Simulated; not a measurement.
# CaZrO3, PBEsol: a self-consistent calculation at fixed positions

Program: an electronic-structure code (development build), plane waves with its own PAW datasets. The cell is strained, with displaced atoms. It was generated, and needn't be a real material.

## Input

Lengths are in Å, energies in eV and positions fractional. Keys for the starting density, mixing and convergence are left out.

```yaml
crystal:
  lattice:
    - [3.842582, -0.002591, 0.108416]
    - [-0.002591, 4.048652, -0.126855]
    - [0.108416, -0.126855, 4.056736]
  atoms:
    - { symbol: Ca, position: [0.974784, 0.984649, 0.988909] }
    - { symbol: Zr, position: [0.51126, 0.506921, 0.51937] }
    - { symbol: O, position: [0.515467, 0.496885, 0.996971] }
    - { symbol: O, position: [0.994423, 0.46934, 0.485375] }
    - { symbol: O, position: [0.498196, 0.99096, 0.492384] }
kpoints:
  mp_grid: { grid: [5, 5, 5], shift: [0.5, 0.0, 0.0] }
magnetization:
  spin_polarized: false
scf:
  occupations: { method: fermi_dirac }
  lower_state_search: "off"
hamiltonian:
  pseudopotentials: { kind: paw }
  xc: pbesol
basis:
  ecutwfc: 420
```

## Result

- Free energy: -7612.4975 eV per cell, -1522.4995 eV per atom (its zero depends on the PAW datasets)
- Energy extrapolated to zero smearing: -7612.4975 eV per cell
- Valence electrons: 40
- k-points at the start of the run: 63
- Spin: not polarised

Electrons near each atom are the smooth valence density's integral over a sphere (radii in Å: Ca 1.40, Zr 1.40, O 0.95). The spheres may overlap, only waves up to 11 Å⁻¹ are summed, and the values aren't ionic charges.

| Atom | Electrons |
|---|---|
| Ca 1 | 8.33 |
| Zr 2 | 11.28 |
| O 3 | 5.77 |
| O 4 | 5.85 |
| O 5 | 5.76 |

Long-wave Fourier components of the smooth valence density, as the integral over the cell of the density times exp(-iG·r), in electrons:

| h k l | d, Å | Re | Im |
|---|---|---|---|
| 0 0 1 | 4.046 | -6.11 | 0.79 |
| 0 1 0 | 4.043 | -6.11 | 0.20 |
| 1 0 0 | 3.838 | -6.02 | 2.23 |
| 0 1 -1 | 2.954 | 6.77 | 1.02 |
| 1 0 1 | 2.864 | 6.35 | 0.18 |
| 1 1 0 | 2.785 | 6.25 | -0.92 |
| 1 -1 0 | 2.782 | 6.35 | 0.56 |
| 0 1 1 | 2.774 | 6.04 | 0.55 |
| 1 0 -1 | 2.711 | 6.14 | 1.32 |
| 1 -1 1 | 2.386 | 11.4 | 0.65 |
| 1 1 -1 | 2.298 | 10.9 | 0.98 |
| 1 1 1 | 2.291 | 10.7 | 3.70 |
| 1 -1 -1 | 2.209 | 10.4 | -2.06 |
| 0 0 2 | 2.023 | 16.0 | 0.70 |

This state isn't known to be the ground state.
